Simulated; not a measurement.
# Lu2Ni4, PBE: a self-consistent calculation at fixed positions

Program: an electronic-structure code (development build), plane waves with its own PAW datasets. The cell is a known structure type with other elements put in, then strained and with its atoms displaced. It was generated, and needn't be a real material.

## Input

Lengths are in Å, energies in eV and positions fractional. Keys for the starting density, mixing and convergence are left out.

```yaml
crystal:
  lattice:
    - [-0.019441, 3.411372, 3.39632]
    - [3.470134, -0.047611, 3.42449]
    - [3.427933, 3.397341, -0.00541]
  atoms:
    - { symbol: Lu, position: [0.994782, 0.005542, 0.995427] }
    - { symbol: Lu, position: [0.215182, 0.263375, 0.278733] }
    - { symbol: Ni, position: [0.621841, 0.6056, 0.641863] }
    - { symbol: Ni, position: [0.123902, 0.662734, 0.604061] }
    - { symbol: Ni, position: [0.65275, 0.641154, 0.113106] }
    - { symbol: Ni, position: [0.615227, 0.125227, 0.650023] }
kpoints:
  mp_grid: { grid: [5, 5, 5], shift: [0.0, 0.5, 0.0] }
magnetization:
  spin_polarized: false
scf:
  occupations: { method: fermi_dirac }
  lower_state_search: "off"
hamiltonian:
  pseudopotentials: { kind: paw }
  xc: pbe
basis:
  ecutwfc: 420
```

## Result

- Free energy: -52825.9851 eV per cell, -8804.3308 eV per atom (its zero depends on the PAW datasets)
- Energy extrapolated to zero smearing: -52825.9277 eV per cell
- Valence electrons: 122
- k-points at the start of the run: 63
- Spin: not polarised

Electrons near each atom are the smooth valence density's integral over a sphere (radii in Å: Lu 1.40, Ni 1.38). The spheres may overlap, only waves up to 11 Å⁻¹ are summed, and the values aren't ionic charges.

| Atom | Electrons |
|---|---|
| Lu 1 | 23.25 |
| Lu 2 | 23.26 |
| Ni 3 | 18.09 |
| Ni 4 | 18.09 |
| Ni 5 | 18.09 |
| Ni 6 | 18.10 |

Long-wave Fourier components of the smooth valence density, as its integral over the cell times exp(-iG·r), in electrons:

| h k l | d, Å | Re | Im |
|---|---|---|---|
| 0 1 0 | 4.010 | -0.70 | 3.02 |
| 1 0 0 | 3.966 | 3.77 | 3.80 |
| 0 0 1 | 3.945 | -2.88 | 4.64 |
| 1 1 1 | 3.936 | -5.24 | 3.68 |
| 0 1 1 | 3.458 | 2.04 | 4.65 |
| 1 0 1 | 3.428 | -3.22 | 0.34 |
| 1 1 0 | 3.413 | 0.71 | -2.24 |
| 1 -1 0 | 2.457 | 29.6 | -0.36 |
| 1 2 1 | 2.437 | 28.7 | -10.4 |
| 0 1 -1 | 2.430 | 28.9 | -0.90 |
| 1 0 -1 | 2.421 | 28.6 | 14.5 |
| 1 1 2 | 2.413 | 28.9 | -2.76 |
| 2 1 1 | 2.407 | 28.5 | -0.98 |
| 0 2 1 | 2.097 | 34.2 | 24.8 |

This state isn't known to be the ground state.
